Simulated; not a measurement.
# B2EuIr3, r2SCAN +U: a self-consistent calculation at fixed positions

Program: an electronic-structure code (development build), plane waves with its own PAW datasets. The cell is a known structure type with other elements put in, then strained and with its atoms displaced. It was generated, and needn't be a real material.

## Input

Lengths are in Å, energies in eV and positions fractional. Keys for the starting density, mixing and convergence are left out.

```yaml
crystal:
  lattice:
    - [5.785358, 0.003439, 0.0043]
    - [-2.8897, 5.011507, -0.003529]
    - [0.002231, -0.000826, 3.014658]
  atoms:
    - { symbol: B, position: [0.355909, 0.642162, 0.984095] }
    - { symbol: B, position: [0.609372, 0.340234, 0.962525] }
    - { symbol: Eu, position: [0.993136, 0.979885, 0.016647] }
    - { symbol: Ir, position: [0.550632, 0.00582, 0.531955] }
    - { symbol: Ir, position: [0.512282, 0.496909, 0.44192] }
    - { symbol: Ir, position: [0.000465, 0.535642, 0.478972] }
kpoints:
  mp_grid: { grid: [4, 4, 6], shift: [0.5, 0.5, 0.0] }
magnetization:
  spin_polarized: true
scf:
  occupations: { method: fermi_dirac }
hamiltonian:
  pseudopotentials: { kind: paw }
  xc: r2scan
  hubbard:
    projectors: all-electron-ortho-atomic
    sites:
      - { species: Eu, l: f, u_eff: 5.8 }
      - { species: Ir, l: d, u_eff: 3.86 }
basis:
  ecutwfc: 500
```

## Result

- Free energy: -44931.7444 eV per cell, -7488.6241 eV per atom (its zero depends on the PAW datasets)
- Energy extrapolated to zero smearing: -44931.7237 eV per cell
- Valence electrons: 74
- k-points at the start of the run: 48
- Spin: collinear
- Total spin moment of the cell: about 7.0 μB

Electrons near each atom are the smooth valence density's integral over a sphere (radii in Å: B 1.15, Eu 1.40, Ir 1.40). The spheres may overlap, only waves up to 11 Å⁻¹ are summed, and the values aren't ionic charges. The spin moments are the program's own, from other spheres that don't overlap.

| Atom | Electrons | Spin moment, μB |
|---|---|---|
| B 1 | 2.91 | 0.00 |
| B 2 | 3.24 | 0.00 |
| Eu 3 | 15.01 | 6.91 |
| Ir 4 | 16.11 | -0.04 |
| Ir 5 | 16.71 | -0.02 |
| Ir 6 | 16.06 | -0.05 |

Long-wave Fourier components of the smooth valence density, as its integral over the cell times exp(-iG·r), in electrons:

| h k l | d, Å | Re | Im |
|---|---|---|---|
| 1 0 0 | 5.014 | -2.77 | 5.66 |
| 0 1 0 | 5.013 | -2.79 | 3.89 |
| 1 -1 0 | 5.008 | -0.48 | -1.71 |
| 0 0 1 | 3.015 | -16.8 | -3.51 |
| 1 1 0 | 2.895 | 2.78 | 7.03 |
| 2 -1 0 | 2.893 | 0.25 | -5.83 |
| 1 -2 0 | 2.893 | 0.99 | 5.69 |
| 1 0 1 | 2.585 | 14.1 | -3.83 |
| 1 -1 1 | 2.585 | 15.4 | -4.96 |
| 0 1 -1 | 2.584 | 14.6 | -5.24 |
| 0 1 1 | 2.583 | 15.5 | 4.38 |
| 1 0 -1 | 2.582 | 14.8 | -2.17 |
| 1 -1 -1 | 2.581 | 17.3 | 4.16 |
| 2 0 0 | 2.507 | 30.8 | -5.42 |

This state isn't known to be the ground state.
